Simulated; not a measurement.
# Re2ZnNa6, PBE: a self-consistent calculation at fixed positions

Program: an electronic-structure code (development build), plane waves with its own PAW datasets. The cell is a known structure type with other elements put in, then strained and with its atoms displaced. It was generated, and needn't be a real material.

## Input

Lengths are in Å, energies in eV and positions fractional. Keys for the starting density, mixing and convergence are left out.

```yaml
crystal:
  lattice:
    - [0.089771, 5.207666, 0.036871]
    - [4.889945, -2.521193, -0.072947]
    - [1.380692, -0.040686, -8.742979]
  atoms:
    - { symbol: Re, position: [0.167801, 0.266175, 0.775694] }
    - { symbol: Re, position: [0.881074, 0.732281, 0.234314] }
    - { symbol: Zn, position: [0.02072, 0.973305, 0.976393] }
    - { symbol: Na, position: [0.453458, 0.895456, 0.733114] }
    - { symbol: Na, position: [0.461907, 0.101412, 0.280134] }
    - { symbol: Na, position: [0.254332, 0.622567, 0.090527] }
    - { symbol: Na, position: [0.748284, 0.36007, 0.981282] }
    - { symbol: Na, position: [0.133556, 0.354459, 0.423571] }
    - { symbol: Na, position: [0.771939, 0.667481, 0.585976] }
kpoints:
  mp_grid: { grid: [4, 4, 2], shift: [0.0, 0.5, 0.5] }
magnetization:
  spin_polarized: false
scf:
  occupations: { method: fermi_dirac }
  lower_state_search: "off"
hamiltonian:
  pseudopotentials: { kind: paw }
  xc: pbe
basis:
  ecutwfc: 420
```

## Result

- Free energy: -33961.4978 eV per cell, -3773.4998 eV per atom (its zero depends on the PAW datasets)
- Energy extrapolated to zero smearing: -33961.2271 eV per cell
- Valence electrons: 96
- k-points at the start of the run: 16
- Spin: not polarised

Electrons near each atom are the smooth valence density's integral over a sphere (radii in Å: Re 1.40, Zn 1.40, Na 1.40). The spheres may overlap, only waves up to 11 Å⁻¹ are summed, and the values aren't ionic charges.

| Atom | Electrons |
|---|---|
| Re 1 | 13.56 |
| Re 2 | 13.38 |
| Zn 3 | 12.02 |
| Na 4 | 8.31 |
| Na 5 | 8.35 |
| Na 6 | 8.44 |
| Na 7 | 8.34 |
| Na 8 | 8.31 |
| Na 9 | 8.28 |

Long-wave Fourier components of the smooth valence density, as its integral over the cell times exp(-iG·r), in electrons:

| h k l | d, Å | Re | Im |
|---|---|---|---|
| 0 0 1 | 8.726 | 13.2 | -1.48 |
| 0 1 0 | 4.864 | 0.93 | 1.84 |
| 1 0 0 | 4.659 | 15.5 | -5.67 |
| 0 1 1 | 4.587 | 16.3 | 3.88 |
| 1 -1 0 | 4.522 | 10.1 | -5.22 |
| 0 0 2 | 4.363 | -8.06 | -0.06 |
| 1 0 1 | 4.229 | 14.0 | -4.67 |
| 1 -1 -1 | 4.173 | 10.3 | -10.7 |
| 1 0 -1 | 4.000 | 2.12 | 1.07 |
| 0 1 -1 | 3.975 | -3.88 | -4.36 |
| 1 -1 1 | 3.874 | -15.9 | 1.22 |
| 0 1 2 | 3.557 | 11.9 | 3.90 |
| 1 0 2 | 3.297 | 20.0 | 12.5 |
| 1 -1 -2 | 3.292 | 6.19 | -0.77 |

This state isn't known to be the ground state.
